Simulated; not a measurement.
# FCd, B3LYP5: a self-consistent calculation at fixed positions

Program: an electronic-structure code (development build), plane waves with its own PAW datasets. The cell is a known structure type with other elements put in, at an estimated volume. It was generated, and needn't be a real material.

## Input

Lengths are in Å, energies in eV and positions fractional. Keys for the starting density, mixing and convergence are left out.

```yaml
crystal:
  lattice:
    - [3.21906, 0.0, 0.0]
    - [0.0, 3.21906, 0.0]
    - [0.0, 0.0, 3.21906]
  atoms:
    - { symbol: F, position: [0.5, 0.5, 0.5] }
    - { symbol: Cd, position: [0.0, 0.0, 0.0] }
kpoints:
  mp_grid: { grid: [4, 4, 4], shift: [0, 0, 0] }
magnetization:
  spin_polarized: false
scf:
  occupations: { method: fermi_dirac }
hamiltonian:
  pseudopotentials: { kind: paw }
  xc: b3lyp5
basis:
  ecutwfc: 420
```

## Result

The hybrid ran on the mesh above. Its free energy and density were then corrected to a 6×6×6 mesh, by adding the change that a BLYP run showed between the two meshes.

- Free energy: -9072.3903 eV per cell, -4536.1951 eV per atom (its zero depends on the PAW datasets)
- Valence electrons: 27
- k-points at the start of the run: 10
- Spin: not polarised

Electrons near each atom are the smooth valence density's integral over a sphere (radii in Å: F 0.96, Cd 1.40). The spheres may overlap, only waves up to 11 Å⁻¹ are summed, and the values aren't ionic charges.

| Atom | Electrons |
|---|---|
| F 1 | 6.66 |
| Cd 2 | 18.45 |

Long-wave Fourier components of the smooth valence density, as its integral over the cell times exp(-iG·r), in electrons:

| h k l | d, Å | Re | Im |
|---|---|---|---|
| 0 0 1 | 3.219 | 8.29 | 0.00 |
| 0 1 0 | 3.219 | 8.29 | 0.00 |
| 1 0 0 | 3.219 | 8.29 | 0.00 |
| 0 1 1 | 2.276 | 15.3 | 0.00 |
| 0 1 -1 | 2.276 | 15.3 | 0.00 |
| 1 0 1 | 2.276 | 15.3 | 0.00 |
| 1 0 -1 | 2.276 | 15.3 | 0.00 |
| 1 1 0 | 2.276 | 15.3 | 0.00 |
| 1 -1 0 | 2.276 | 15.3 | 0.00 |
| 1 1 1 | 1.859 | 4.85 | 0.00 |
| 1 1 -1 | 1.859 | 4.85 | 0.00 |
| 1 -1 1 | 1.859 | 4.85 | 0.00 |
| 1 -1 -1 | 1.859 | 4.85 | 0.00 |
| 0 0 2 | 1.609 | 9.72 | 0.00 |

This state isn't known to be the ground state.
